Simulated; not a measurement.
# O2, PBE: a self-consistent calculation at fixed positions

Program: an electronic-structure code (development build), plane waves with its own PAW datasets. The system is an isolated atom, molecule or cluster in a periodic box.

## Input

Lengths are in Å, energies in eV and positions fractional. Keys for the starting density, mixing and convergence are left out.

```yaml
crystal:
  lattice:
    - [6.425615, 0.0, 0.0]
    - [0.0, 8.341815, 0.0]
    - [0.0, 0.0, 10.33465]
  atoms:
    - { symbol: O, position: [0.261446, 0.036643, 0.876256] }
    - { symbol: O, position: [0.217894, 0.1248, 0.778169] }
kpoints:
  mp_grid: { grid: [1, 1, 1], shift: [0.0, 0.0, 0.0] }
magnetization:
  spin_polarized: false
scf:
  occupations: { method: fermi_dirac }
  lower_state_search: "off"
hamiltonian:
  pseudopotentials: { kind: paw }
  xc: pbe
basis:
  ecutwfc: 420
```

## Result

- Free energy: -1128.9514 eV per cell, -564.4757 eV per atom (its zero depends on the PAW datasets)
- Energy extrapolated to zero smearing: -1128.8128 eV per cell
- Valence electrons: 12
- k-points at the start of the run: 1
- Spin: not polarised

Electrons near each atom are the smooth valence density's integral over a sphere (radii in Å: O 0.95). The spheres may overlap, only waves up to 11 Å⁻¹ are summed, and the values aren't ionic charges.

| Atom | Electrons |
|---|---|
| O 1 | 5.67 |
| O 2 | 5.67 |

Long-wave Fourier components of the smooth valence density, as its integral over the cell times exp(-iG·r), in electrons:

| h k l | d, Å | Re | Im |
|---|---|---|---|
| 0 0 1 | 10.335 | 5.16 | 9.79 |
| 0 1 0 | 8.342 | 9.60 | -5.33 |
| 0 1 1 | 6.491 | 9.26 | 6.04 |
| 0 1 -1 | 6.491 | -0.20 | -9.20 |
| 1 0 0 | 6.426 | 0.71 | -10.9 |
| 1 0 1 | 5.457 | 8.81 | -3.94 |
| 1 0 -1 | 5.457 | -8.99 | -5.51 |
| 0 0 2 | 5.167 | -4.86 | 7.10 |
| 1 1 0 | 5.090 | -4.46 | -9.42 |
| 1 -1 0 | 5.090 | 5.21 | -8.10 |
| 1 1 1 | 4.567 | 6.04 | -8.06 |
| 1 1 -1 | 4.567 | -9.19 | -0.39 |
| 1 -1 1 | 4.567 | 7.60 | 0.66 |
| 1 -1 -1 | 4.567 | -4.99 | -8.84 |

This state isn't known to be the ground state.
